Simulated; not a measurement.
# Ge4Zr4, PBE: a self-consistent calculation at fixed positions

Program: an electronic-structure code (development build), plane waves with its own PAW datasets. The cell is a known structure type with other elements put in, then strained and with its atoms displaced. It was generated, and needn't be a real material.

## Input

Lengths are in Å, energies in eV and positions fractional. Keys for the starting density, mixing and convergence are left out.

```yaml
crystal:
  lattice:
    - [6.953571, -0.004274, 0.042277]
    - [-0.002318, 3.739815, 0.003381]
    - [0.032102, 0.004735, 5.259316]
  atoms:
    - { symbol: Ge, position: [0.983805, 0.281357, 0.608986] }
    - { symbol: Ge, position: [0.495167, 0.730775, 0.111991] }
    - { symbol: Ge, position: [0.492669, 0.231606, 0.886217] }
    - { symbol: Ge, position: [0.990416, 0.750793, 0.372367] }
    - { symbol: Zr, position: [0.180274, 0.254392, 0.135968] }
    - { symbol: Zr, position: [0.338491, 0.753178, 0.637243] }
    - { symbol: Zr, position: [0.669029, 0.258678, 0.363172] }
    - { symbol: Zr, position: [0.829697, 0.736775, 0.902791] }
kpoints:
  mp_grid: { grid: [3, 5, 4], shift: [0.0, 0.0, 0.5] }
magnetization:
  spin_polarized: false
scf:
  occupations: { method: fermi_dirac, width: 0.0273 }
  lower_state_search: "off"
hamiltonian:
  pseudopotentials: { kind: paw }
  xc: pbe
basis:
  ecutwfc: 420
```

## Result

- Free energy: -33916.5044 eV per cell, -4239.5631 eV per atom (its zero depends on the PAW datasets)
- Energy extrapolated to zero smearing: -33916.5021 eV per cell
- Valence electrons: 104
- k-points at the start of the run: 30
- Spin: not polarised

Electrons near each atom are the smooth valence density's integral over a sphere (radii in Å: Ge 1.40, Zr 1.40). The spheres may overlap, only waves up to 11 Å⁻¹ are summed, and the values aren't ionic charges.

| Atom | Electrons |
|---|---|
| Ge 1 | 13.72 |
| Ge 2 | 13.89 |
| Ge 3 | 13.90 |
| Ge 4 | 13.76 |
| Zr 5 | 10.29 |
| Zr 6 | 10.26 |
| Zr 7 | 10.29 |
| Zr 8 | 10.29 |

Long-wave Fourier components of the smooth valence density, as its integral over the cell times exp(-iG·r), in electrons:

| h k l | d, Å | Re | Im |
|---|---|---|---|
| 1 0 0 | 6.953 | -1.23 | 1.06 |
| 0 0 1 | 5.259 | 2.21 | -2.63 |
| 1 0 1 | 4.219 | -22.0 | -2.88 |
| 1 0 -1 | 4.170 | -23.7 | 0.56 |
| 0 1 0 | 3.740 | -3.24 | 0.17 |
| 2 0 0 | 3.477 | 26.6 | 5.83 |
| 1 -1 0 | 3.295 | -1.99 | -1.29 |
| 1 1 0 | 3.292 | -2.28 | -0.67 |
| 0 1 1 | 3.050 | 9.61 | 2.15 |
| 0 1 -1 | 3.045 | -7.56 | 1.26 |
| 2 0 1 | 2.917 | -15.0 | 0.27 |
| 2 0 -1 | 2.884 | 13.4 | -0.82 |
| 1 1 1 | 2.800 | -10.7 | -0.05 |
| 1 -1 1 | 2.798 | 13.8 | -5.45 |

This state isn't known to be the ground state.
